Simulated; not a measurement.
# MnNbF6, r2SCAN: a self-consistent calculation at fixed positions

Program: an electronic-structure code (development build), plane waves with its own PAW datasets. The cell is strained, with displaced atoms. It was generated, and needn't be a real material. It carries a charge of -1 e.

## Input

Lengths are in Å, energies in eV and positions fractional. Keys for the starting density, mixing and convergence are left out.

```yaml
crystal:
  lattice:
    - [5.45304, -0.048676, 0.010898]
    - [-2.768675, 4.783796, -0.021051]
    - [0.037817, -3.189026, 4.85648]
  atoms:
    - { symbol: Mn, position: [0.500645, 0.005188, 0.496904] }
    - { symbol: Nb, position: [0.006443, 0.000907, 0.988873] }
    - { symbol: F, position: [0.33959, 0.49093, 0.248098] }
    - { symbol: F, position: [0.766902, 0.101625, 0.243197] }
    - { symbol: F, position: [0.151967, 0.910912, 0.243787] }
    - { symbol: F, position: [0.650005, 0.502067, 0.754613] }
    - { symbol: F, position: [0.242115, 0.903502, 0.768902] }
    - { symbol: F, position: [0.858148, 0.085802, 0.75104] }
kpoints:
  mp_grid: { grid: [4, 5, 4], shift: [0.5, 0.0, 0.5] }
magnetization:
  spin_polarized: false
scf:
  occupations: { method: fermi_dirac }
  lower_state_search: "off"
hamiltonian:
  pseudopotentials: { kind: paw }
  xc: r2scan
total_charge: -1
basis:
  ecutwfc: 500
```

## Result

- Free energy: -13323.5395 eV per cell, -1665.4424 eV per atom (its zero depends on the PAW datasets)
- Energy extrapolated to zero smearing: -13323.4089 eV per cell
- Valence electrons: 71
- k-points at the start of the run: 40
- Spin: not polarised

Electrons near each atom are the smooth valence density's integral over a sphere (radii in Å: Mn 1.40, Nb 1.40, F 0.96). The spheres may overlap, only waves up to 11 Å⁻¹ are summed, and the values aren't ionic charges.

| Atom | Electrons |
|---|---|
| Mn 1 | 14.37 |
| Nb 2 | 11.93 |
| F 3 | 6.77 |
| F 4 | 6.77 |
| F 5 | 6.77 |
| F 6 | 6.77 |
| F 7 | 6.81 |
| F 8 | 6.78 |

Long-wave Fourier components of the smooth valence density, as the integral over the cell of the density times exp(-iG·r), in electrons:

| h k l | d, Å | Re | Im |
|---|---|---|---|
| 0 0 1 | 4.846 | -1.59 | 0.33 |
| 0 1 -1 | 4.531 | -1.27 | 0.23 |
| 1 -1 0 | 4.521 | -1.06 | -0.56 |
| 1 0 0 | 4.468 | -1.76 | -0.81 |
| 1 -1 1 | 3.999 | 28.3 | 0.72 |
| 0 1 0 | 3.970 | 28.5 | -0.77 |
| 1 0 -1 | 3.944 | 28.1 | -1.37 |
| 0 1 -2 | 2.898 | 10.3 | -1.51 |
| 1 -1 -1 | 2.881 | 9.15 | -1.64 |
| 1 0 1 | 2.874 | 9.85 | -0.46 |
| 1 -2 1 | 2.764 | 1.42 | 1.48 |
| 2 -1 0 | 2.726 | 2.50 | 0.87 |
| 1 1 -1 | 2.721 | 3.75 | -1.91 |
| 1 -1 2 | 2.490 | -4.39 | -0.56 |

This state isn't known to be the ground state. Spin polarisation was switched off, and a magnetic state may lie much lower.
